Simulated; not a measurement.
# Cs3GaF6, PBEsol: a self-consistent calculation at fixed positions

Program: an electronic-structure code (development build), plane waves with its own PAW datasets. The cell is strained, with displaced atoms. It was generated, and needn't be a real material.

## Input

Lengths are in Å, energies in eV and positions fractional. Keys for the starting density, mixing and convergence are left out.

```yaml
crystal:
  lattice:
    - [0.048135, 4.698149, 4.867349]
    - [4.816432, 0.060517, 4.854966]
    - [4.786089, 4.655424, 0.09086]
  atoms:
    - { symbol: Cs, position: [0.744278, 0.74105, 0.754418] }
    - { symbol: Cs, position: [0.28486, 0.204723, 0.243369] }
    - { symbol: Cs, position: [0.032159, 0.020507, 0.979399] }
    - { symbol: Ga, position: [0.524295, 0.484077, 0.515411] }
    - { symbol: F, position: [0.321126, 0.689296, 0.692585] }
    - { symbol: F, position: [0.698763, 0.320612, 0.687983] }
    - { symbol: F, position: [0.706949, 0.327501, 0.283604] }
    - { symbol: F, position: [0.322215, 0.710099, 0.271391] }
    - { symbol: F, position: [0.723774, 0.717971, 0.247274] }
    - { symbol: F, position: [0.30689, 0.282855, 0.705554] }
kpoints:
  mp_grid: { grid: [4, 4, 4], shift: [0.0, 0.0, 0.0] }
magnetization:
  spin_polarized: false
scf:
  occupations: { method: fermi_dirac }
  lower_state_search: "off"
hamiltonian:
  pseudopotentials: { kind: paw }
  xc: pbesol
basis:
  ecutwfc: 420
```

## Result

- Free energy: -25313.1777 eV per cell, -2531.3178 eV per atom (its zero depends on the PAW datasets)
- Energy extrapolated to zero smearing: -25313.1777 eV per cell
- Valence electrons: 82
- k-points at the start of the run: 36
- Spin: not polarised

Electrons near each atom are the smooth valence density's integral over a sphere (radii in Å: Cs 1.40, Ga 1.40, F 0.96). The spheres may overlap, only waves up to 11 Å⁻¹ are summed, and the values aren't ionic charges.

| Atom | Electrons |
|---|---|
| Cs 1 | 6.67 |
| Cs 2 | 6.68 |
| Cs 3 | 6.74 |
| Ga 4 | 13.88 |
| F 5 | 6.72 |
| F 6 | 6.85 |
| F 7 | 6.70 |
| F 8 | 6.67 |
| F 9 | 6.67 |
| F 10 | 6.69 |

Long-wave Fourier components of the smooth valence density, as its integral over the cell times exp(-iG·r), in electrons:

| h k l | d, Å | Re | Im |
|---|---|---|---|
| 1 1 1 | 5.555 | -18.2 | 0.56 |
| 1 0 0 | 5.482 | -19.6 | 1.63 |
| 0 1 0 | 5.460 | -16.3 | -0.82 |
| 0 0 1 | 5.416 | -13.3 | 0.75 |
| 1 1 0 | 4.814 | 18.9 | -6.07 |
| 0 1 1 | 4.777 | 21.5 | 0.18 |
| 1 0 1 | 4.646 | 20.4 | -2.19 |
| 1 2 1 | 3.419 | 13.6 | -0.84 |
| 2 1 1 | 3.380 | 12.7 | -4.72 |
| 1 0 -1 | 3.364 | 11.8 | -0.54 |
| 1 1 2 | 3.336 | 12.1 | -0.58 |
| 1 -1 0 | 3.325 | 14.3 | -5.46 |
| 0 1 -1 | 3.307 | 10.9 | 4.35 |
| 2 2 1 | 2.923 | -6.40 | 1.60 |

This state isn't known to be the ground state.
